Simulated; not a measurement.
# N4Be4Er2, r2SCAN: a self-consistent calculation at fixed positions

Program: an electronic-structure code (development build), plane waves with its own PAW datasets. The cell is a known structure type with other elements put in, then strained and with its atoms displaced. It was generated, and needn't be a real material.

## Input

Lengths are in Å, energies in eV and positions fractional. Keys for the starting density, mixing and convergence are left out.

```yaml
crystal:
  lattice:
    - [-2.846806, 2.759617, 3.428796]
    - [2.946402, -2.842661, 3.576441]
    - [2.857131, 2.852986, -3.495928]
  atoms:
    - { symbol: "N", position: [0.331492, 0.830911, 0.159407] }
    - { symbol: "N", position: [0.824513, 0.674564, 0.493999] }
    - { symbol: "N", position: [0.668766, 0.180927, 0.840955] }
    - { symbol: "N", position: [0.1658, 0.32478, 0.499933] }
    - { symbol: Be, position: [0.877551, 0.373487, 0.249232] }
    - { symbol: Be, position: [0.387854, 0.12032, 0.507386] }
    - { symbol: Be, position: [0.114639, 0.616878, 0.732375] }
    - { symbol: Be, position: [0.616373, 0.879851, 0.496589] }
    - { symbol: Er, position: [0.250062, 0.248791, 0.000861] }
    - { symbol: Er, position: [0.75004, 0.746507, 0.000345] }
kpoints:
  mp_grid: { grid: [4, 4, 5], shift: [0.0, 0.0, 0.5] }
magnetization:
  spin_polarized: false
scf:
  occupations: { method: fermi_dirac }
  lower_state_search: standard
hamiltonian:
  pseudopotentials: { kind: paw }
  xc: r2scan
basis:
  ecutwfc: 500
```

## Result

- Free energy: -26117.9609 eV per cell, -2611.7961 eV per atom (its zero depends on the PAW datasets)
- Energy extrapolated to zero smearing: -26117.5895 eV per cell
- Valence electrons: 72
- k-points at the start of the run: 42
- Spin: not polarised

Electrons near each atom are the smooth valence density's integral over a sphere (radii in Å: N 1.02, Be 1.31, Er 1.40). The spheres may overlap, only waves up to 11 Å⁻¹ are summed, and the values aren't ionic charges.

| Atom | Electrons |
|---|---|
| N 1 | 5.03 |
| N 2 | 5.02 |
| N 3 | 5.07 |
| N 4 | 5.02 |
| Be 5 | 3.51 |
| Be 6 | 3.69 |
| Be 7 | 3.44 |
| Be 8 | 3.61 |
| Er 9 | 20.01 |
| Er 10 | 20.01 |

Long-wave Fourier components of the smooth valence density, as its integral over the cell times exp(-iG·r), in electrons:

| h k l | d, Å | Re | Im |
|---|---|---|---|
| 0 1 0 | 4.530 | -0.25 | -0.21 |
| 0 1 -1 | 4.431 | -0.84 | 0.03 |
| 1 0 -1 | 4.407 | -0.13 | 0.00 |
| 1 0 0 | 4.329 | -0.14 | 0.19 |
| 0 0 1 | 4.042 | 28.2 | -0.29 |
| 1 -1 0 | 4.025 | 28.3 | -0.68 |
| 1 1 -1 | 3.501 | -13.0 | -0.78 |
| 1 -1 -1 | 2.901 | 20.9 | -0.51 |
| 1 -1 1 | 2.806 | 20.9 | -0.83 |
| 0 2 -1 | 2.691 | -30.6 | -0.50 |
| 1 1 0 | 2.649 | -30.5 | -0.71 |
| 1 1 -2 | 2.643 | -30.6 | -0.68 |
| 2 0 -1 | 2.595 | -30.2 | 0.07 |
| 1 -2 0 | 2.443 | -7.76 | -0.38 |

This state isn't known to be the ground state.
